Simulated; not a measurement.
# O4Bi4Cu4, a composed functional: a self-consistent calculation at fixed positions

Program: an electronic-structure code (development build), plane waves with its own PAW datasets. The cell is a known structure type with other elements put in, then strained and with its atoms displaced. It was generated, and needn't be a real material.

## Input

Lengths are in Å, energies in eV and positions fractional. Keys for the starting density, mixing and convergence are left out.

```yaml
crystal:
  lattice:
    - [-0.066991, 0.026872, 5.166652]
    - [4.804337, -4.608199, 2.4942]
    - [4.917389, 4.65426, -2.62142]
  atoms:
    - { symbol: O, position: [0.020079, 0.286363, 0.293653] }
    - { symbol: O, position: [0.285486, 0.694365, 0.298473] }
    - { symbol: O, position: [0.03003, 0.723175, 0.735695] }
    - { symbol: O, position: [0.689594, 0.331111, 0.718834] }
    - { symbol: Bi, position: [0.19197, 0.340728, 0.672599] }
    - { symbol: Bi, position: [0.506145, 0.316608, 0.312859] }
    - { symbol: Bi, position: [0.800912, 0.676599, 0.334732] }
    - { symbol: Bi, position: [0.49201, 0.667173, 0.655532] }
    - { symbol: Cu, position: [0.185262, 0.998243, 0.306401] }
    - { symbol: Cu, position: [0.154864, 0.690739, 0.994062] }
    - { symbol: Cu, position: [0.826996, 0.007265, 0.686022] }
    - { symbol: Cu, position: [0.835976, 0.305892, 0.008105] }
kpoints:
  mp_grid: { grid: [4, 3, 3], shift: [0.0, 0.5, 0.0] }
magnetization:
  spin_polarized: false
scf:
  occupations: { method: gaussian, width: 0.0373 }
  lower_state_search: "off"
hamiltonian:
  pseudopotentials: { kind: paw }
  xc: { exchange: b88, correlation: none }
basis:
  ecutwfc: 420
```

## Result

- Free energy: -77825.9828 eV per cell, -6485.4986 eV per atom (its zero depends on the PAW datasets)
- Energy extrapolated to zero smearing: -77825.9806 eV per cell
- Valence electrons: 160
- k-points at the start of the run: 19
- Spin: not polarised

Electrons near each atom are the smooth valence density's integral over a sphere (radii in Å: O 0.95, Bi 1.40, Cu 1.40). The spheres may overlap, only waves up to 11 Å⁻¹ are summed, and the values aren't ionic charges.

| Atom | Electrons |
|---|---|
| O 1 | 5.62 |
| O 2 | 5.61 |
| O 3 | 5.68 |
| O 4 | 5.61 |
| Bi 5 | 12.71 |
| Bi 6 | 12.71 |
| Bi 7 | 12.72 |
| Bi 8 | 12.69 |
| Cu 9 | 18.53 |
| Cu 10 | 18.89 |
| Cu 11 | 18.41 |
| Cu 12 | 18.62 |

Long-wave Fourier components of the smooth valence density, as its integral over the cell times exp(-iG·r), in electrons:

| h k l | d, Å | Re | Im |
|---|---|---|---|
| 0 0 1 | 6.748 | -7.01 | -1.18 |
| 0 1 0 | 6.682 | -8.07 | -0.23 |
| 0 1 1 | 4.859 | -14.6 | -4.00 |
| 0 1 -1 | 4.644 | -10.8 | 0.49 |
| 1 0 -1 | 4.611 | 35.5 | -1.25 |
| 1 0 0 | 4.535 | 25.1 | -1.83 |
| 1 1 0 | 4.512 | 32.9 | 1.60 |
| 1 1 -1 | 4.493 | 41.5 | -1.19 |
| 0 0 2 | 3.374 | -27.2 | -0.44 |
| 1 -1 -1 | 3.346 | -5.10 | -3.21 |
| 1 0 -2 | 3.345 | -3.81 | 1.28 |
| 0 2 0 | 3.341 | -26.2 | -0.09 |
| 1 1 1 | 3.286 | -7.94 | 5.10 |
| 1 -1 0 | 3.280 | -8.07 | -1.11 |

This state isn't known to be the ground state.
